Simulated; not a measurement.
# Au2Cr2S4, RPBE: a self-consistent calculation at fixed positions

Program: an electronic-structure code (development build), plane waves with its own PAW datasets. The cell is a known structure type with other elements put in, at an estimated volume. It was generated, and needn't be a real material.

## Input

Lengths are in Å, energies in eV and positions fractional. Keys for the starting density, mixing and convergence are left out.

```yaml
crystal:
  lattice:
    - [3.58400554, 6.20767334, 0.0]
    - [-1.79200277, 3.10383667, 0.0]
    - [0.0, -2.06922411, 6.40403507]
  atoms:
    - { symbol: Au, position: [0.07375, 0.1475, 0.4425] }
    - { symbol: Au, position: [0.57375, 0.1475, 0.4425] }
    - { symbol: Cr, position: [0.0, 0.0, 0.0], spin: 3, spin_axis: [1.0, 0.0, 0.0] }
    - { symbol: Cr, position: [0.5, 0.0, 0.0], spin: 3, spin_axis: [-0.5, 0.86602, 0.0] }
    - { symbol: S, position: [0.13305, 0.2661, 0.7983] }
    - { symbol: S, position: [0.63305, 0.2661, 0.7983] }
    - { symbol: S, position: [0.37085, 0.7417, 0.2251] }
    - { symbol: S, position: [0.87085, 0.7417, 0.2251] }
kpoints:
  mp_grid: { grid: [3, 6, 3], shift: [0.0, 0.0, 0.0] }
magnetization:
  noncollinear: true
  spin_orbit: false
scf:
  occupations: { method: gaussian, width: 0.0209 }
hamiltonian:
  pseudopotentials: { kind: paw }
  xc: rpbe
basis:
  ecutwfc: 420
```

## Result

- Free energy: -36715.7433 eV per cell, -4589.4679 eV per atom (its zero depends on the PAW datasets)
- Energy extrapolated to zero smearing: -36715.7433 eV per cell
- Valence electrons: 90
- k-points at the start of the run: 28
- Spin: spinor wavefunctions
- Total spin moment of the cell: about (3.0, 5.2, 0.0) μB

Electrons near each atom are the smooth valence density's integral over a sphere (radii in Å: Au 1.40, Cr 1.40, S 1.32). The spheres may overlap, only waves up to 11 Å⁻¹ are summed, and the values aren't ionic charges. The spin moments are the program's own, under a smooth weight round each atom that overlaps its neighbours', so an atom can show some of a neighbour's spin and they needn't add up to the total.

| Atom | Electrons | Spin moment (x, y, z), μB |
|---|---|---|
| Au 1 | 18.02 | 0.00, 0.00, 0.00 |
| Au 2 | 18.02 | 0.00, 0.00, 0.00 |
| Cr 3 | 13.26 | 1.32, 2.33, 0.00 |
| Cr 4 | 13.26 | 1.36, 2.31, 0.00 |
| S 5 | 5.53 | -0.01, -0.01, 0.00 |
| S 6 | 5.53 | -0.01, -0.01, 0.00 |
| S 7 | 5.54 | 0.01, 0.01, 0.00 |
| S 8 | 5.54 | 0.01, 0.01, 0.00 |

Long-wave Fourier components of the smooth valence density, as its integral over the cell times exp(-iG·r), in electrons:

| h k l | d, Å | Re | Im |
|---|---|---|---|
| 0 0 1 | 6.404 | -1.94 | -12.2 |
| 0 0 2 | 3.202 | 27.8 | 17.9 |
| 2 0 0 | 3.064 | 32.4 | -19.0 |
| 0 1 0 | 3.064 | 32.4 | -19.0 |
| 2 1 -1 | 3.064 | 32.4 | 19.0 |
| 2 0 -1 | 2.954 | 2.05 | 21.7 |
| 0 1 -1 | 2.954 | 2.05 | 21.7 |
| 2 1 0 | 2.954 | 2.05 | -21.7 |
| 2 0 1 | 2.607 | 7.12 | 10.2 |
| 0 1 1 | 2.607 | 7.12 | 10.2 |
| 2 1 -2 | 2.607 | 7.12 | -10.2 |
| 2 0 -2 | 2.414 | 11.9 | -18.9 |
| 0 1 -2 | 2.414 | 11.9 | -18.9 |
| 2 1 1 | 2.414 | 11.9 | 18.9 |

This state isn't known to be the ground state.
